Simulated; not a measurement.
# Se4Al2Te, a composed functional: a self-consistent calculation at fixed positions

Program: an electronic-structure code (development build), plane waves with its own PAW datasets. The cell is a known structure type with other elements put in, then strained and with its atoms displaced. It was generated, and needn't be a real material.

## Input

Lengths are in Å, energies in eV and positions fractional. Keys for the starting density, mixing and convergence are left out.

```yaml
crystal:
  lattice:
    - [-0.04614, 5.880321, 0.042182]
    - [5.756877, -0.04614, 0.009365]
    - [2.846666, 2.877896, -5.45279]
  atoms:
    - { symbol: Se, position: [0.389137, 0.396012, 0.718911] }
    - { symbol: Se, position: [0.593397, 0.078645, 0.257594] }
    - { symbol: Se, position: [0.915634, 0.89886, 0.712638] }
    - { symbol: Se, position: [0.103005, 0.583765, 0.260122] }
    - { symbol: Al, position: [0.791949, 0.253088, 0.480848] }
    - { symbol: Al, position: [0.475162, 0.485343, 0.019267] }
    - { symbol: Te, position: [0.006046, 0.014629, 0.99718] }
kpoints:
  mp_grid: { grid: [2, 2, 2], shift: [0, 0, 0] }
magnetization:
  spin_polarized: false
scf:
  occupations: { method: fermi_dirac }
hamiltonian:
  pseudopotentials: { kind: paw }
  xc: { preset: r2scan0, exx: 0.362 }
basis:
  ecutwfc: 500
```

## Result

The hybrid ran on the mesh above. Its free energy and density were then corrected to a 4×4×4 mesh, by adding the change that an r2SCAN run showed between the two meshes.

- Free energy: -29982.9621 eV per cell, -4283.2803 eV per atom (its zero depends on the PAW datasets)
- Valence electrons: 86
- k-points at the start of the run: 8
- Spin: not polarised

Electrons near each atom are the smooth valence density's integral over a sphere (radii in Å: Se 1.40, Al 1.40, Te 1.40). The spheres may overlap, only waves up to 11 Å⁻¹ are summed, and the values aren't ionic charges.

| Atom | Electrons |
|---|---|
| Se 1 | 15.09 |
| Se 2 | 15.07 |
| Se 3 | 15.11 |
| Se 4 | 15.36 |
| Al 5 | 2.31 |
| Al 6 | 1.95 |
| Te 7 | 14.22 |

Long-wave Fourier components of the smooth valence density, as its integral over the cell times exp(-iG·r), in electrons:

| h k l | d, Å | Re | Im |
|---|---|---|---|
| 0 0 1 | 5.478 | 5.52 | -0.80 |
| 1 0 0 | 5.212 | 12.7 | -1.82 |
| 1 0 1 | 5.150 | 11.3 | 0.08 |
| 0 1 0 | 5.103 | 11.5 | -2.70 |
| 0 1 1 | 5.089 | 11.4 | -0.02 |
| 1 -1 0 | 4.146 | 11.7 | 2.97 |
| 1 1 1 | 4.081 | 9.71 | 11.2 |
| 1 -1 -1 | 3.318 | 4.48 | -45.4 |
| 1 -1 1 | 3.294 | 10.7 | 46.0 |
| 1 1 0 | 3.292 | 8.25 | 41.3 |
| 1 1 2 | 3.253 | 21.2 | -45.3 |
| 1 0 -1 | 3.122 | 7.32 | -2.06 |
| 0 1 -1 | 3.088 | 8.38 | -1.06 |
| 1 0 2 | 3.083 | 8.85 | 1.68 |

This state isn't known to be the ground state.
